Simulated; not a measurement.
# TbIrO6Ge2, a composed functional +U: a self-consistent calculation at fixed positions

Program: an electronic-structure code (development build), plane waves with its own PAW datasets. The cell is a known structure type with other elements put in, at an estimated volume. It was generated, and needn't be a real material.

## Input

Lengths are in Å, energies in eV and positions fractional. Keys for the starting density, mixing and convergence are left out.

```yaml
crystal:
  lattice:
    - [0.0, 3.881546, 3.881546]
    - [3.881546, 0.0, 3.881546]
    - [3.881546, 3.881546, 0.0]
  atoms:
    - { symbol: Tb, position: [0.5, 0.5, 0.5] }
    - { symbol: Ir, position: [0.0, 0.0, 0.0] }
    - { symbol: O, position: [0.765, 0.235, 0.235] }
    - { symbol: O, position: [0.235, 0.765, 0.235] }
    - { symbol: O, position: [0.235, 0.765, 0.765] }
    - { symbol: O, position: [0.765, 0.235, 0.765] }
    - { symbol: O, position: [0.235, 0.235, 0.765] }
    - { symbol: O, position: [0.765, 0.765, 0.235] }
    - { symbol: Ge, position: [0.25, 0.25, 0.25] }
    - { symbol: Ge, position: [0.75, 0.75, 0.75] }
kpoints:
  mp_grid: { grid: [4, 4, 4], shift: [0.0, 0.0, 0.0] }
magnetization:
  spin_polarized: false
scf:
  occupations: { method: fermi_dirac }
hamiltonian:
  pseudopotentials: { kind: paw }
  xc: { exchange: r2scan, correlation: pbe }
  hubbard:
    projectors: all-electron-ortho-atomic
    sites: [{ species: Tb, l: f, u_eff: 6.49 }]
basis:
  ecutwfc: 500
```

## Result

- Free energy: -33906.6334 eV per cell, -3390.6633 eV per atom (its zero depends on the PAW datasets)
- Energy extrapolated to zero smearing: -33906.5675 eV per cell
- Valence electrons: 100
- k-points at the start of the run: 36 (the crystal's symmetry wasn't imposed)
- Spin: not polarised

Electrons near each atom are the smooth valence density's integral over a sphere (radii in Å: Tb 1.40, Ir 1.40, O 0.95, Ge 1.40). The spheres may overlap, only waves up to 11 Å⁻¹ are summed, and the values aren't ionic charges.

| Atom | Electrons |
|---|---|
| Tb 1 | 17.69 |
| Ir 2 | 18.16 |
| O 3 | 5.86 |
| O 4 | 5.86 |
| O 5 | 5.86 |
| O 6 | 5.86 |
| O 7 | 5.86 |
| O 8 | 5.86 |
| Ge 9 | 12.24 |
| Ge 10 | 12.24 |

Eigenvalues of the Hubbard occupation matrices (for one spin):

- Tb 1 4f: 0.01 0.02 0.02 0.99 1.00 1.00 1.00

Long-wave Fourier components of the smooth valence density, as its integral over the cell times exp(-iG·r), in electrons:

| h k l | d, Å | Re | Im |
|---|---|---|---|
| 0 0 1 | 4.482 | 1.11 | 0.00 |
| 0 1 0 | 4.482 | 1.11 | 0.00 |
| 1 0 0 | 4.482 | 1.11 | 0.00 |
| 1 1 1 | 4.482 | 1.11 | 0.00 |
| 0 1 1 | 3.881 | 14.5 | 0.00 |
| 1 0 1 | 3.881 | 14.5 | 0.00 |
| 1 1 0 | 3.881 | 14.5 | 0.00 |
| 0 1 -1 | 2.745 | 29.5 | 0.00 |
| 1 0 -1 | 2.745 | 29.5 | 0.00 |
| 1 1 2 | 2.745 | 29.5 | 0.00 |
| 1 -1 0 | 2.745 | 29.5 | 0.00 |
| 1 2 1 | 2.745 | 29.5 | 0.00 |
| 2 1 1 | 2.745 | 29.5 | 0.00 |
| 0 1 2 | 2.341 | -2.54 | 0.00 |

This state isn't known to be the ground state.
